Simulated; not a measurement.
# PdCe2In8, a composed functional: a self-consistent calculation at fixed positions

Program: an electronic-structure code (development build), plane waves with its own PAW datasets. The cell is a known structure type with other elements put in, at an estimated volume. It was generated, and needn't be a real material.

## Input

Lengths are in Å, energies in eV and positions fractional. Keys for the starting density, mixing and convergence are left out.

```yaml
crystal:
  lattice:
    - [4.732441, 0.0, 0.0]
    - [0.0, 4.732441, 0.0]
    - [0.0, 0.0, 12.418728]
  atoms:
    - { symbol: Pd, position: [0.0, 0.0, 0.0] }
    - { symbol: Ce, position: [0.0, 0.0, 0.30704] }
    - { symbol: Ce, position: [0.0, 0.0, 0.69296] }
    - { symbol: In, position: [0.5, 0.0, 0.5] }
    - { symbol: In, position: [0.0, 0.5, 0.5] }
    - { symbol: In, position: [0.5, 0.0, 0.11944] }
    - { symbol: In, position: [0.0, 0.5, 0.11944] }
    - { symbol: In, position: [0.5, 0.0, 0.88056] }
    - { symbol: In, position: [0.0, 0.5, 0.88056] }
    - { symbol: In, position: [0.5, 0.5, 0.30563] }
    - { symbol: In, position: [0.5, 0.5, 0.69437] }
kpoints:
  mp_grid: { grid: [4, 4, 2], shift: [0.0, 0.0, 0.0] }
magnetization:
  spin_polarized: false
scf:
  occupations: { method: fermi_dirac }
  lower_state_search: "off"
hamiltonian:
  pseudopotentials: { kind: paw }
  xc: { exchange: { b88: 0.11, rpw86: 0.89 }, correlation: lyp }
basis:
  ecutwfc: 420
```

## Result

- Free energy: -65378.5156 eV per cell, -5943.5014 eV per atom (its zero depends on the PAW datasets)
- Energy extrapolated to zero smearing: -65378.2535 eV per cell
- Valence electrons: 146
- k-points at the start of the run: 12
- Spin: not polarised

Electrons near each atom are the smooth valence density's integral over a sphere (radii in Å: Pd 1.40, Ce 1.40, In 1.40). The spheres may overlap, only waves up to 11 Å⁻¹ are summed, and the values aren't ionic charges.

| Atom | Electrons |
|---|---|
| Pd 1 | 17.40 |
| Ce 2 | 9.37 |
| Ce 3 | 9.37 |
| In 4 | 11.51 |
| In 5 | 11.51 |
| In 6 | 11.55 |
| In 7 | 11.55 |
| In 8 | 11.55 |
| In 9 | 11.55 |
| In 10 | 11.53 |
| In 11 | 11.53 |

Long-wave Fourier components of the smooth valence density, as its integral over the cell times exp(-iG·r), in electrons:

| h k l | d, Å | Re | Im |
|---|---|---|---|
| 0 0 1 | 12.419 | 12.6 | 0.00 |
| 0 0 2 | 6.209 | 10.4 | 0.00 |
| 0 1 0 | 4.732 | 10.4 | 0.00 |
| 1 0 0 | 4.732 | 10.4 | 0.00 |
| 0 1 1 | 4.422 | 16.2 | 0.00 |
| 0 1 -1 | 4.422 | 16.2 | 0.00 |
| 1 0 1 | 4.422 | 16.2 | 0.00 |
| 1 0 -1 | 4.422 | 16.2 | 0.00 |
| 0 0 3 | 4.140 | 0.03 | 0.00 |
| 0 1 2 | 3.764 | 18.0 | 0.00 |
| 0 1 -2 | 3.764 | 18.0 | 0.00 |
| 1 0 2 | 3.764 | 18.0 | 0.00 |
| 1 0 -2 | 3.764 | 18.0 | 0.00 |
| 1 1 0 | 3.346 | -9.86 | 0.00 |

This state isn't known to be the ground state.
